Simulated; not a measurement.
# Ba2CaOsO6, r2SCAN: a self-consistent calculation at fixed positions

Program: an electronic-structure code (development build), plane waves with its own PAW datasets. The cell is a slab in vacuum. It was generated, and needn't be a real material.

## Input

Lengths are in Å, energies in eV and positions fractional. Keys for the starting density, mixing and convergence are left out.

```yaml
crystal:
  lattice:
    - [5.983161, 0.0, 0.0]
    - [2.883553, 5.136903, 0.0]
    - [0.0, 0.0, 20.76559375]
  atoms:
    - { symbol: Ba, position: [0.356427, 0.36734, 0.47415223] }
    - { symbol: Ba, position: [0.063381, 0.026829, 0.59038336] }
    - { symbol: Ca, position: [0.739391, 0.742721, 0.51357729] }
    - { symbol: Os, position: [0.033999, 0.055104, 0.40933094] }
    - { symbol: O, position: [0.340342, 0.870169, 0.47737956] }
    - { symbol: O, position: [0.515538, 0.501466, 0.59066906] }
    - { symbol: O, position: [0.060581, 0.553194, 0.58017656] }
    - { symbol: O, position: [0.876029, 0.884806, 0.44913612] }
    - { symbol: O, position: [0.816608, 0.374604, 0.45813206] }
    - { symbol: O, position: [0.524677, 0.117112, 0.56910284] }
kpoints:
  mp_grid: { grid: [4, 4, 1], shift: [0.5, 0.0, 0.0] }
magnetization:
  spin_polarized: false
scf:
  occupations: { method: fermi_dirac }
  lower_state_search: "off"
hamiltonian:
  pseudopotentials: { kind: paw }
  xc: r2scan
efield:
  axis: 3
  dipole_correction: true
basis:
  ecutwfc: 500
```

## Result

- Free energy: -28554.4241 eV per cell, -2855.4424 eV per atom (its zero depends on the PAW datasets)
- Energy extrapolated to zero smearing: -28554.2059 eV per cell
- Valence electrons: 82
- k-points at the start of the run: 8
- Spin: not polarised

Electrons near each atom are the smooth valence density's integral over a sphere (radii in Å: Ba 1.40, Ca 1.40, Os 1.40, O 0.95). The spheres may overlap, only waves up to 11 Å⁻¹ are summed, and the values aren't ionic charges.

| Atom | Electrons |
|---|---|
| Ba 1 | 7.43 |
| Ba 2 | 7.29 |
| Ca 3 | 9.01 |
| Os 4 | 14.81 |
| O 5 | 5.56 |
| O 6 | 5.30 |
| O 7 | 5.48 |
| O 8 | 5.73 |
| O 9 | 5.59 |
| O 10 | 5.48 |

Long-wave Fourier components of the smooth valence density, as its integral over the cell times exp(-iG·r), in electrons:

| h k l | d, Å | Re | Im |
|---|---|---|---|
| 0 0 1 | 20.766 | -73.9 | 0.39 |
| 0 0 2 | 10.383 | 52.8 | -0.04 |
| 0 0 3 | 6.922 | -26.1 | -1.56 |
| 1 0 0 | 5.217 | 11.3 | 1.09 |
| 0 0 4 | 5.191 | 2.27 | 4.39 |
| 0 1 0 | 5.137 | 10.9 | -0.44 |
| 1 1 0 | 5.123 | 8.83 | -2.22 |
| 1 0 1 | 5.060 | -8.15 | -8.94 |
| 1 0 -1 | 5.060 | -9.49 | 5.45 |
| 0 1 1 | 4.987 | -10.7 | -7.70 |
| 0 1 -1 | 4.987 | -7.25 | 6.68 |
| 1 1 1 | 4.974 | -10.6 | -3.31 |
| 1 1 -1 | 4.974 | -1.61 | 6.37 |
| 1 0 2 | 4.662 | 1.34 | 15.4 |

This state isn't known to be the ground state.
